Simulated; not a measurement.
# Si2Rh4Ce2, PBE: a self-consistent calculation at fixed positions

Program: an electronic-structure code (development build), plane waves with its own PAW datasets. The cell is strained, with displaced atoms. It was generated, and needn't be a real material.

## Input

Lengths are in Å, energies in eV and positions fractional. Keys for the starting density, mixing and convergence are left out.

```yaml
crystal:
  lattice:
    - [3.978684, -0.013911, -0.067254]
    - [2.019857, -9.105408, -0.059884]
    - [0.06769, -0.012047, -4.226173]
  atoms:
    - { symbol: Si, position: [0.371191, 0.362538, 0.790193] }
    - { symbol: Si, position: [0.771458, 0.650809, 0.287799] }
    - { symbol: Rh, position: [0.762849, 0.479569, 0.798827], spin: 1.0 }
    - { symbol: Rh, position: [0.255587, 0.494164, 0.139277], spin: 1.0 }
    - { symbol: Ce, position: [0.127677, 0.775067, 0.73011], spin: 1.0 }
    - { symbol: Ce, position: [0.91719, 0.199046, 0.277638], spin: 1.0 }
    - { symbol: Rh, position: [0.411085, 0.109904, 0.732814], spin: 1.0 }
    - { symbol: Rh, position: [0.546509, 0.904774, 0.26706], spin: 1.0 }
kpoints:
  mp_grid: { grid: [5, 2, 4], shift: [0.5, 0.5, 0.5] }
magnetization:
  spin_polarized: true
scf:
  occupations: { method: fermi_dirac }
hamiltonian:
  pseudopotentials: { kind: paw }
  xc: pbe
basis:
  ecutwfc: 420
```

## Result

- Free energy: -40037.4019 eV per cell, -5004.6752 eV per atom (its zero depends on the PAW datasets)
- Energy extrapolated to zero smearing: -40037.1952 eV per cell
- Valence electrons: 100
- k-points at the start of the run: 20
- Spin: collinear
- Total spin moment of the cell: about 0.9 μB

Electrons near each atom are the smooth valence density's integral over a sphere (radii in Å: Si 1.40, Rh 1.40, Ce 1.40). The spheres may overlap, only waves up to 11 Å⁻¹ are summed, and the values aren't ionic charges. The spin moments are the program's own, from other spheres that don't overlap.

| Atom | Electrons | Spin moment, μB |
|---|---|---|
| Si 1 | 5.24 | 0.00 |
| Si 2 | 3.80 | 0.00 |
| Rh 3 | 16.77 | 0.00 |
| Rh 4 | 17.00 | 0.01 |
| Ce 5 | 9.33 | 0.37 |
| Ce 6 | 9.34 | 0.39 |
| Rh 7 | 16.33 | -0.03 |
| Rh 8 | 16.26 | -0.03 |

Long-wave Fourier components of the smooth valence density, as its integral over the cell times exp(-iG·r), in electrons:

| h k l | d, Å | Re | Im |
|---|---|---|---|
| 0 1 0 | 9.098 | -5.63 | -3.25 |
| 0 2 0 | 4.549 | 20.1 | 1.74 |
| 0 0 1 | 4.224 | 7.62 | 2.55 |
| 1 1 0 | 3.891 | -16.0 | -1.74 |
| 1 0 0 | 3.880 | -13.4 | -4.09 |
| 0 1 1 | 3.840 | -7.77 | -5.28 |
| 0 1 -1 | 3.823 | -21.7 | 2.95 |
| 1 2 0 | 3.336 | -18.8 | -2.41 |
| 1 -1 0 | 3.316 | -14.3 | -1.83 |
| 0 2 1 | 3.104 | 23.4 | 1.62 |
| 0 2 -1 | 3.087 | -1.52 | 3.07 |
| 0 3 0 | 3.033 | -32.4 | -5.99 |
| 1 1 1 | 2.911 | 8.30 | 5.62 |
| 1 0 1 | 2.903 | -1.82 | -3.10 |

This state isn't known to be the ground state. An open f shell has many self-consistent states, and a run often ends in a higher one.
